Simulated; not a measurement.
# NCo3, r2SCANh: a self-consistent calculation at fixed positions

Program: an electronic-structure code (development build), plane waves with its own PAW datasets. The cell is a known structure type with other elements put in, at an estimated volume. It was generated, and needn't be a real material.

## Input

Lengths are in Å, energies in eV and positions fractional. Keys for the starting density, mixing and convergence are left out.

```yaml
crystal:
  lattice:
    - [3.62823, 0.0, 0.0]
    - [0.0, 3.62823, 0.0]
    - [0.0, 0.0, 3.62823]
  atoms:
    - { symbol: "N", position: [0.0, 0.0, 0.0] }
    - { symbol: Co, position: [0.5, 0.0, 0.0], spin: 3.0 }
    - { symbol: Co, position: [0.0, 0.5, 0.0], spin: 3.0 }
    - { symbol: Co, position: [0.0, 0.0, 0.5], spin: 3.0 }
kpoints:
  mp_grid: { grid: [5, 5, 5], shift: [0, 0, 0] }
magnetization:
  spin_polarized: true
scf:
  occupations: { method: fermi_dirac }
hamiltonian:
  pseudopotentials: { kind: paw }
  xc: r2scanh
basis:
  ecutwfc: 500
```

## Result

- Free energy: -15774.6882 eV per cell, -3943.6720 eV per atom (its zero depends on the PAW datasets)
- Energy extrapolated to zero smearing: -15774.6847 eV per cell
- Valence electrons: 56
- k-points at the start of the run: 10
- Spin: collinear
- Total spin moment of the cell: about 6.0 μB

Electrons near each atom are the smooth valence density's integral over a sphere (radii in Å: N 1.02, Co 1.39). The spheres may overlap, only waves up to 11 Å⁻¹ are summed, and the values aren't ionic charges. The spin moments are the program's own, from other spheres that don't overlap.

| Atom | Electrons | Spin moment, μB |
|---|---|---|
| N 1 | 5.59 | 0.20 |
| Co 2 | 17.47 | 1.88 |
| Co 3 | 17.47 | 1.88 |
| Co 4 | 17.47 | 1.88 |

Long-wave Fourier components of the smooth valence density, as its integral over the cell times exp(-iG·r), in electrons:

| h k l | d, Å | Re | Im |
|---|---|---|---|
| 0 0 1 | 3.628 | 17.4 | 0.00 |
| 0 1 0 | 3.628 | 17.4 | 0.00 |
| 1 0 0 | 3.628 | 17.4 | 0.00 |
| 0 1 1 | 2.566 | -8.54 | 0.00 |
| 0 1 -1 | 2.566 | -8.54 | 0.00 |
| 1 0 1 | 2.566 | -8.54 | 0.00 |
| 1 0 -1 | 2.566 | -8.54 | 0.00 |
| 1 1 0 | 2.566 | -8.54 | 0.00 |
| 1 -1 0 | 2.566 | -8.54 | 0.00 |
| 1 1 1 | 2.095 | -27.6 | 0.00 |
| 1 1 -1 | 2.095 | -27.6 | 0.00 |
| 1 -1 1 | 2.095 | -27.6 | 0.00 |
| 1 -1 -1 | 2.095 | -27.6 | 0.00 |
| 0 0 2 | 1.814 | 28.1 | 0.00 |

This state isn't known to be the ground state. A hybrid can settle in a wrong state on a partly filled d or f shell, so these values are doubtful.
